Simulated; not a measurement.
# FeCo, PBE: a self-consistent calculation at fixed positions

Program: an electronic-structure code (development build), plane waves with its own PAW datasets. The cell is a known structure type with other elements put in, at an estimated volume, with no exact symmetry. It was generated, and needn't be a real material.

## Input

Lengths are in Å, energies in eV and positions fractional. Keys for the starting density, mixing and convergence are left out.

```yaml
crystal:
  lattice:
    - [2.51944538, 0.04980547, -0.03273346]
    - [-1.27426772, 2.22026737, -0.03156317]
    - [-0.13507338, 0.11345102, 4.19757192]
  atoms:
    - { symbol: Fe, position: [0.328293445, 0.660232012, 0.24282208], spin: 3.64, spin_axis: [0.0, 0.0, 1.0] }
    - { symbol: Co, position: [0.652951079, 0.330547273, 0.737129002], spin: 2.73, spin_axis: [0.77042, 0.0, -0.63754] }
kpoints:
  mp_grid: { grid: [8, 8, 4], shift: [0.0, 0.0, 0.5] }
magnetization:
  noncollinear: true
  spin_orbit: false
scf:
  occupations: { method: fermi_dirac }
hamiltonian:
  pseudopotentials: { kind: paw }
  xc: pbe
basis:
  ecutwfc: 420
```

## Result

The moments were held by a constraint that the input above leaves out: spin_locking {"lock_directions": true}.

- Free energy: -9606.2153 eV per cell, -4803.1077 eV per atom (its zero depends on the PAW datasets)
- Energy extrapolated to zero smearing: -9606.1490 eV per cell
- Valence electrons: 33
- k-points at the start of the run: 128
- Spin: spinor wavefunctions
- Total spin moment of the cell: about (0.9, 0.0, 1.5) μB

Electrons near each atom are the smooth valence density's integral over a sphere (radii in Å: Fe 1.40, Co 1.39). The spheres may overlap, only waves up to 11 Å⁻¹ are summed, and the values aren't ionic charges. The spin moments are the program's own, under a smooth weight round each atom that overlaps its neighbours', so an atom can show some of a neighbour's spin and they needn't add up to the total.

| Atom | Electrons | Spin moment (x, y, z), μB |
|---|---|---|
| Fe 1 | 15.88 | 0.00, 0.00, 2.14 |
| Co 2 | 16.86 | 0.87, 0.00, -0.70 |

Long-wave Fourier components of the smooth valence density, as its integral over the cell times exp(-iG·r), in electrons:

| h k l | d, Å | Re | Im |
|---|---|---|---|
| 0 0 1 | 4.197 | -0.57 | 1.08 |
| 0 1 0 | 2.245 | -10.0 | -1.31 |
| 1 0 0 | 2.209 | -10.2 | 0.41 |
| 1 -1 0 | 2.183 | -8.93 | -1.32 |
| 0 0 2 | 2.099 | -18.5 | -2.39 |
| 0 1 1 | 1.985 | 15.4 | 0.84 |
| 1 0 -1 | 1.984 | 15.3 | 0.53 |
| 0 1 -1 | 1.975 | -15.0 | 1.12 |
| 1 -1 -1 | 1.971 | -15.4 | 1.07 |
| 1 0 1 | 1.926 | -14.3 | -2.39 |
| 1 -1 1 | 1.904 | 15.2 | 0.89 |
| 1 0 -2 | 1.550 | 6.61 | -1.43 |
| 1 -1 -2 | 1.546 | 6.81 | 0.33 |
| 0 1 2 | 1.538 | 6.22 | 1.97 |
